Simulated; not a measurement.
# H2BaGa2, a composed functional: a self-consistent calculation at fixed positions

Program: an electronic-structure code (development build), plane waves with its own PAW datasets. The cell is disordered. It was generated, and needn't be a real material.

## Input

Lengths are in Å, energies in eV and positions fractional. Keys for the starting density, mixing and convergence are left out.

```yaml
crystal:
  lattice:
    - [4.470002, 0.116375, -0.841725]
    - [-0.07597, 4.377149, -0.426498]
    - [-0.308124, -0.403513, 4.700284]
  atoms:
    - { symbol: H, position: [0.2078, 0.073947, 0.463111] }
    - { symbol: H, position: [0.456569, 0.031965, 0.334471] }
    - { symbol: Ba, position: [0.799854, 0.008223, 0.953957] }
    - { symbol: Ga, position: [0.213918, 0.509375, 0.67486] }
    - { symbol: Ga, position: [0.54476, 0.584397, 0.321882] }
kpoints:
  mp_grid: { grid: [4, 4, 4], shift: [0.5, 0.0, 0.0] }
magnetization:
  spin_polarized: false
scf:
  occupations: { method: fermi_dirac }
  lower_state_search: "off"
hamiltonian:
  pseudopotentials: { kind: paw }
  xc: { exchange: b88, correlation: pbe }
basis:
  ecutwfc: 420
```

## Result

- Free energy: -13590.4324 eV per cell, -2718.0865 eV per atom (its zero depends on the PAW datasets)
- Energy extrapolated to zero smearing: -13590.4005 eV per cell
- Valence electrons: 38
- k-points at the start of the run: 32
- Spin: not polarised

Electrons near each atom are the smooth valence density's integral over a sphere (radii in Å: H 0.66, Ba 1.40, Ga 1.40). The spheres may overlap, only waves up to 11 Å⁻¹ are summed, and the values aren't ionic charges.

| Atom | Electrons |
|---|---|
| H 1 | 0.58 |
| H 2 | 0.60 |
| Ba 3 | 7.44 |
| Ga 4 | 11.91 |
| Ga 5 | 11.93 |

Long-wave Fourier components of the smooth valence density, as its integral over the cell times exp(-iG·r), in electrons:

| h k l | d, Å | Re | Im |
|---|---|---|---|
| 0 0 1 | 4.503 | -5.28 | 0.65 |
| 1 0 0 | 4.405 | -6.71 | -3.01 |
| 0 1 0 | 4.326 | -12.7 | 5.24 |
| 1 0 -1 | 3.635 | -4.93 | -3.41 |
| 0 1 -1 | 3.443 | 7.39 | -1.54 |
| 1 -1 0 | 3.117 | 7.18 | 13.9 |
| 1 1 0 | 3.056 | 5.24 | 4.93 |
| 1 1 -1 | 2.978 | 14.5 | 8.47 |
| 0 1 1 | 2.873 | 12.8 | -2.83 |
| 1 0 1 | 2.817 | 12.5 | 16.3 |
| 1 -1 -1 | 2.622 | 4.34 | 7.18 |
| 1 -1 1 | 2.508 | -8.07 | -10.3 |
| 0 0 2 | 2.252 | -7.43 | 1.34 |
| 1 0 -2 | 2.245 | 12.4 | 11.0 |

This state isn't known to be the ground state.
